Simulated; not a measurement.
# Bi2O9PbNb2, PBE: a self-consistent calculation at fixed positions

Program: an electronic-structure code (development build), plane waves with its own PAW datasets. The cell is disordered. It was generated, and needn't be a real material.

## Input

Lengths are in Å, energies in eV and positions fractional. Keys for the starting density, mixing and convergence are left out.

```yaml
crystal:
  lattice:
    - [5.920055, -3.531411, 1.667184]
    - [1.46731, 3.960132, -1.005426]
    - [0.981589, 0.584822, 7.03565]
  atoms:
    - { symbol: Bi, position: [0.704697, 0.591358, 0.992919] }
    - { symbol: Bi, position: [0.447992, 0.358412, 0.391163] }
    - { symbol: O, position: [0.333393, 0.659774, 0.739997] }
    - { symbol: O, position: [0.906252, 0.023396, 0.776211] }
    - { symbol: Pb, position: [0.262352, 0.797759, 0.171885] }
    - { symbol: O, position: [0.534626, 0.063311, 0.904129] }
    - { symbol: O, position: [0.716471, 0.065627, 0.646187] }
    - { symbol: Nb, position: [0.023929, 0.531864, 0.584527] }
    - { symbol: Nb, position: [0.932908, 0.178951, 0.18702] }
    - { symbol: O, position: [0.381379, 0.405446, 0.914848] }
    - { symbol: O, position: [0.792522, 0.64442, 0.394546] }
    - { symbol: O, position: [0.16203, 0.999185, 0.799585] }
    - { symbol: O, position: [0.074627, 0.610868, 0.930462] }
    - { symbol: O, position: [0.44597, 0.128144, 0.690283] }
kpoints:
  mp_grid: { grid: [3, 4, 3], shift: [0.5, 0.0, 0.0] }
magnetization:
  spin_polarized: false
scf:
  occupations: { method: fermi_dirac }
  lower_state_search: "off"
hamiltonian:
  pseudopotentials: { kind: paw }
  xc: pbe
basis:
  ecutwfc: 420
```

## Result

- Free energy: -50878.6828 eV per cell, -3634.1916 eV per atom (its zero depends on the PAW datasets)
- Energy extrapolated to zero smearing: -50878.4964 eV per cell
- Valence electrons: 124
- k-points at the start of the run: 19
- Spin: not polarised

Electrons near each atom are the smooth valence density's integral over a sphere (radii in Å: Bi 1.40, O 0.95, Pb 1.40, Nb 1.40). The spheres may overlap, only waves up to 11 Å⁻¹ are summed, and the values aren't ionic charges.

| Atom | Electrons |
|---|---|
| Bi 1 | 12.73 |
| Bi 2 | 12.74 |
| O 3 | 5.31 |
| O 4 | 5.40 |
| Pb 5 | 12.05 |
| O 6 | 5.40 |
| O 7 | 5.30 |
| Nb 8 | 10.79 |
| Nb 9 | 10.86 |
| O 10 | 5.37 |
| O 11 | 5.41 |
| O 12 | 5.32 |
| O 13 | 5.45 |
| O 14 | 5.31 |

Long-wave Fourier components of the smooth valence density, as its integral over the cell times exp(-iG·r), in electrons:

| h k l | d, Å | Re | Im |
|---|---|---|---|
| 0 0 1 | 6.780 | 10.2 | 8.43 |
| 1 0 0 | 6.609 | -0.44 | -3.45 |
| 1 0 1 | 5.620 | 0.54 | -0.59 |
| 0 1 0 | 4.225 | -8.45 | 0.99 |
| 1 0 -1 | 4.165 | -1.59 | 0.51 |
| 1 -1 0 | 3.945 | -4.26 | -7.90 |
| 1 -1 1 | 3.775 | -0.08 | -5.31 |
| 0 1 -1 | 3.653 | 3.90 | 0.52 |
| 0 1 1 | 3.522 | 3.71 | 16.2 |
| 1 0 2 | 3.452 | -5.66 | -2.00 |
| 0 0 2 | 3.390 | -5.04 | 3.22 |
| 2 0 1 | 3.383 | -3.05 | -2.65 |
| 2 0 0 | 3.304 | 3.41 | 11.5 |
| 1 1 0 | 3.269 | 5.75 | 8.79 |

This state isn't known to be the ground state.
